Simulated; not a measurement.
# PdRb2Se6, PBE: a self-consistent calculation at fixed positions

Program: an electronic-structure code (development build), plane waves with its own PAW datasets. The cell is a known structure type with other elements put in, then strained and with its atoms displaced. It was generated, and needn't be a real material.

## Input

Lengths are in Å, energies in eV and positions fractional. Keys for the starting density, mixing and convergence are left out.

```yaml
crystal:
  lattice:
    - [-0.087086, 5.073205, 4.986879]
    - [4.981087, -0.085869, 4.985662]
    - [4.846922, 4.937824, 0.048296]
  atoms:
    - { symbol: Pd, position: [0.948987, 0.012855, 0.009943] }
    - { symbol: Rb, position: [0.262149, 0.259499, 0.26801] }
    - { symbol: Rb, position: [0.756074, 0.730139, 0.793678] }
    - { symbol: Se, position: [0.78144, 0.175333, 0.280649] }
    - { symbol: Se, position: [0.24909, 0.750548, 0.205229] }
    - { symbol: Se, position: [0.271519, 0.784215, 0.730822] }
    - { symbol: Se, position: [0.708829, 0.215877, 0.781689] }
    - { symbol: Se, position: [0.220022, 0.244033, 0.750281] }
    - { symbol: Se, position: [0.78423, 0.766444, 0.207508] }
kpoints:
  mp_grid: { grid: [3, 3, 3], shift: [0.5, 0.0, 0.0] }
magnetization:
  spin_polarized: false
scf:
  occupations: { method: fermi_dirac }
  lower_state_search: "off"
hamiltonian:
  pseudopotentials: { kind: paw }
  xc: pbe
basis:
  ecutwfc: 420
```

## Result

- Free energy: -46321.1824 eV per cell, -5146.7980 eV per atom (its zero depends on the PAW datasets)
- Energy extrapolated to zero smearing: -46321.0062 eV per cell
- Valence electrons: 132
- k-points at the start of the run: 14
- Spin: not polarised

Electrons near each atom are the smooth valence density's integral over a sphere (radii in Å: Pd 1.40, Rb 1.40, Se 1.40). The spheres may overlap, only waves up to 11 Å⁻¹ are summed, and the values aren't ionic charges.

| Atom | Electrons |
|---|---|
| Pd 1 | 18.14 |
| Rb 2 | 7.52 |
| Rb 3 | 7.51 |
| Se 4 | 15.06 |
| Se 5 | 14.77 |
| Se 6 | 14.74 |
| Se 7 | 14.89 |
| Se 8 | 14.79 |
| Se 9 | 15.31 |

Long-wave Fourier components of the smooth valence density, as its integral over the cell times exp(-iG·r), in electrons:

| h k l | d, Å | Re | Im |
|---|---|---|---|
| 1 0 0 | 5.844 | 17.7 | 4.30 |
| 0 1 0 | 5.844 | 29.0 | 0.09 |
| 1 1 1 | 5.712 | 24.2 | 2.71 |
| 0 0 1 | 5.638 | 22.7 | -0.21 |
| 1 0 1 | 5.045 | 28.5 | 0.23 |
| 1 1 0 | 4.962 | 27.2 | 10.3 |
| 0 1 1 | 4.954 | 29.2 | 4.15 |
| 1 -1 0 | 3.615 | 0.43 | 10.6 |
| 2 1 1 | 3.556 | -0.24 | -13.3 |
| 1 2 1 | 3.523 | 0.23 | 5.91 |
| 0 1 -1 | 3.519 | -2.33 | 7.74 |
| 1 0 -1 | 3.489 | -1.87 | 14.5 |
| 1 1 2 | 3.459 | -0.67 | -1.90 |
| 2 0 1 | 3.076 | 20.1 | 5.63 |

This state isn't known to be the ground state.
